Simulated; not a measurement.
# Zr4Cu2, a composed functional: a self-consistent calculation at fixed positions

Program: an electronic-structure code (development build), plane waves with its own PAW datasets. The cell matches entry 4310034 of the Crystallography Open Database, at 1.020 times its volume per atom.

## Input

Lengths are in Å, energies in eV and positions fractional. Keys for the starting density, mixing and convergence are left out.

```yaml
crystal:
  lattice:
    - [0.0, 0.0, 3.601477]
    - [5.745385, -4.077951, 1.800739]
    - [3.666323, 4.077951, -1.800739]
  atoms:
    - { symbol: Zr, position: [0.2423, 0.84, 0.3246] }
    - { symbol: Zr, position: [0.7577, 0.16, 0.6754] }
    - { symbol: Zr, position: [0.0991, 0.5735, 0.7717] }
    - { symbol: Zr, position: [0.9009, 0.4265, 0.2283] }
    - { symbol: Cu, position: [0.534, 0.847, 0.915] }
    - { symbol: Cu, position: [0.466, 0.153, 0.085] }
kpoints:
  mp_grid: { grid: [6, 3, 4], shift: [0.0, 0.0, 0.0] }
magnetization:
  spin_polarized: false
scf:
  occupations: { method: fermi_dirac, width: 0.0398 }
  lower_state_search: "off"
hamiltonian:
  pseudopotentials: { kind: paw }
  xc:
    exchange: { pbe: { weight: 1.0, kappa: 0.745, mu: 0.2272 } }
    correlation: pbe
basis:
  ecutwfc: 420
```

## Result

- Free energy: -30004.6151 eV per cell, -5000.7692 eV per atom (its zero depends on the PAW datasets)
- Energy extrapolated to zero smearing: -30004.5922 eV per cell
- Valence electrons: 86
- k-points at the start of the run: 38
- Spin: not polarised

Electrons near each atom are the smooth valence density's integral over a sphere (radii in Å: Zr 1.40, Cu 1.40). The spheres may overlap, only waves up to 11 Å⁻¹ are summed, and the values aren't ionic charges.

| Atom | Electrons |
|---|---|
| Zr 1 | 9.74 |
| Zr 2 | 9.74 |
| Zr 3 | 9.87 |
| Zr 4 | 9.87 |
| Cu 5 | 18.56 |
| Cu 6 | 18.56 |

Long-wave Fourier components of the smooth valence density, as its integral over the cell times exp(-iG·r), in electrons:

| h k l | d, Å | Re | Im |
|---|---|---|---|
| 0 1 0 | 6.999 | 13.1 | 0.00 |
| 0 0 1 | 5.447 | 24.0 | 0.00 |
| 0 1 1 | 4.560 | 1.63 | 0.00 |
| 0 1 -1 | 4.078 | 19.0 | 0.00 |
| 0 2 0 | 3.499 | -8.23 | 0.00 |
| 1 1 0 | 3.350 | -17.1 | 0.00 |
| 1 0 -1 | 3.350 | -17.1 | 0.00 |
| 1 0 0 | 3.295 | -18.4 | 0.00 |
| 1 1 -1 | 3.295 | -18.5 | 0.00 |
| 0 2 1 | 3.111 | -0.15 | 0.00 |
| 1 2 0 | 2.807 | 13.6 | 0.00 |
| 1 -1 -1 | 2.807 | 13.6 | 0.00 |
| 0 2 -1 | 2.802 | -9.04 | 0.00 |
| 0 0 2 | 2.724 | -2.70 | 0.00 |

This state isn't known to be the ground state.
